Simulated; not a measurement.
# Rh4, r2SCAN: a self-consistent calculation at fixed positions

Program: an electronic-structure code (development build), plane waves with its own PAW datasets. The cell is strained, with displaced atoms. It was generated, and needn't be a real material.

## Input

Lengths are in Å, energies in eV and positions fractional. Keys for the starting density, mixing and convergence are left out.

```yaml
crystal:
  lattice:
    - [-1.888772, 1.878327, 3.783505]
    - [1.844325, -1.847963, 3.7461]
    - [1.869779, 1.866375, -0.003521]
  atoms:
    - { symbol: Rh, position: [0.988111, 0.977077, 0.965485] }
    - { symbol: Rh, position: [0.019241, 0.504235, 0.506473] }
    - { symbol: Rh, position: [0.475178, 0.014675, 0.482952] }
    - { symbol: Rh, position: [0.494736, 0.493146, 0.985103] }
kpoints:
  mp_grid: { grid: [4, 4, 7], shift: [0.5, 0.0, 0.0] }
magnetization:
  spin_polarized: false
scf:
  occupations: { method: fermi_dirac }
  lower_state_search: "off"
hamiltonian:
  pseudopotentials: { kind: paw }
  xc: r2scan
basis:
  ecutwfc: 500
```

## Result

- Free energy: -25660.7142 eV per cell, -6415.1785 eV per atom (its zero depends on the PAW datasets)
- Energy extrapolated to zero smearing: -25660.6388 eV per cell
- Valence electrons: 68
- k-points at the start of the run: 56
- Spin: not polarised

Electrons near each atom are the smooth valence density's integral over a sphere (radii in Å: Rh 1.40). The spheres may overlap, only waves up to 11 Å⁻¹ are summed, and the values aren't ionic charges.

| Atom | Electrons |
|---|---|
| Rh 1 | 16.63 |
| Rh 2 | 16.68 |
| Rh 3 | 16.62 |
| Rh 4 | 16.63 |

Long-wave Fourier components of the smooth valence density, as its integral over the cell times exp(-iG·r), in electrons:

| h k l | d, Å | Re | Im |
|---|---|---|---|
| 1 0 0 | 4.349 | 0.03 | -3.15 |
| 0 1 0 | 4.291 | -0.17 | 0.47 |
| 1 1 0 | 3.764 | -0.17 | 4.72 |
| 0 0 1 | 2.642 | -0.20 | 2.31 |
| 1 -1 0 | 2.637 | 0.31 | -2.19 |
| 2 1 0 | 2.279 | -0.20 | 5.31 |
| 1 0 -1 | 2.261 | -0.05 | 0.38 |
| 1 0 1 | 2.255 | -0.44 | 4.60 |
| 1 2 0 | 2.254 | -0.58 | 0.71 |
| 0 1 -1 | 2.250 | 0.15 | 1.51 |
| 0 1 1 | 2.250 | -0.45 | 1.08 |
| 2 0 0 | 2.174 | 29.3 | 2.12 |
| 1 1 -1 | 2.165 | 29.8 | -1.23 |
| 1 1 1 | 2.160 | 28.7 | 4.26 |

This state isn't known to be the ground state.
